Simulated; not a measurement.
# Th2Cl8, PBEsol with spin-orbit coupling: a self-consistent calculation at fixed positions

Program: an electronic-structure code (development build), plane waves with its own PAW datasets. The cell matches entry 4031205 of the Crystallography Open Database, at 1.043 times its volume per atom.

## Input

Lengths are in Å, energies in eV and positions fractional. Keys for the starting density, mixing and convergence are left out.

```yaml
crystal:
  lattice:
    - [-4.305305, 4.305305, 3.794206]
    - [4.305305, -4.305305, 3.794206]
    - [4.305305, 4.305305, -3.794206]
  atoms:
    - { symbol: Th, position: [0.125, 0.875, 0.25] }
    - { symbol: Th, position: [0.875, 0.125, 0.75] }
    - { symbol: Cl, position: [0.356, 0.795, 0.561] }
    - { symbol: Cl, position: [0.795, 0.734, 0.439] }
    - { symbol: Cl, position: [0.734, 0.795, 0.939] }
    - { symbol: Cl, position: [0.795, 0.356, 0.061] }
    - { symbol: Cl, position: [0.644, 0.205, 0.439] }
    - { symbol: Cl, position: [0.205, 0.644, 0.939] }
    - { symbol: Cl, position: [0.266, 0.205, 0.061] }
    - { symbol: Cl, position: [0.205, 0.266, 0.561] }
kpoints:
  mp_grid: { grid: [3, 3, 3], shift: [0.0, 0.0, 0.0] }
magnetization:
  noncollinear: true
  spin_orbit: true
scf:
  occupations: { method: cold, width: 0.2015 }
hamiltonian:
  pseudopotentials: { kind: paw_fr }
  xc: pbesol
basis:
  ecutwfc: 420
```

## Result

- Free energy: -34763.4362 eV per cell, -3476.3436 eV per atom (its zero depends on the PAW datasets)
- Energy extrapolated to zero smearing: -34763.4362 eV per cell
- Valence electrons: 80
- k-points at the start of the run: 6
- Spin: spinor wavefunctions, with every site's spin moment under 0.01 μB

Electrons near each atom are the smooth valence density's integral over a sphere (radii in Å: Th 1.40, Cl 1.28). The spheres may overlap, only waves up to 11 Å⁻¹ are summed, and the values aren't ionic charges.

| Atom | Electrons |
|---|---|
| Th 1 | 8.39 |
| Th 2 | 8.39 |
| Cl 3 | 6.21 |
| Cl 4 | 6.21 |
| Cl 5 | 6.21 |
| Cl 6 | 6.21 |
| Cl 7 | 6.21 |
| Cl 8 | 6.21 |
| Cl 9 | 6.21 |
| Cl 10 | 6.21 |

Long-wave Fourier components of the smooth valence density, as its integral over the cell times exp(-iG·r), in electrons:

| h k l | d, Å | Re | Im |
|---|---|---|---|
| 0 1 0 | 5.693 | 9.74 | 0.00 |
| 0 1 -1 | 5.693 | -9.74 | 0.00 |
| 1 0 0 | 5.693 | 9.74 | 0.00 |
| 1 0 -1 | 5.693 | 9.74 | 0.00 |
| 1 -1 1 | 4.305 | -18.2 | 0.00 |
| 1 -1 -1 | 4.305 | 18.2 | 0.00 |
| 0 1 1 | 3.434 | -2.50 | 0.00 |
| 0 1 -2 | 3.434 | 2.50 | 0.00 |
| 1 0 1 | 3.434 | 2.50 | 0.00 |
| 1 0 -2 | 3.434 | 2.50 | 0.00 |
| 1 -2 0 | 3.434 | 2.50 | 0.00 |
| 1 -2 1 | 3.434 | 2.50 | 0.00 |
| 2 -1 0 | 3.434 | 2.50 | 0.00 |
| 2 -1 -1 | 3.434 | -2.50 | 0.00 |

This state isn't known to be the ground state.
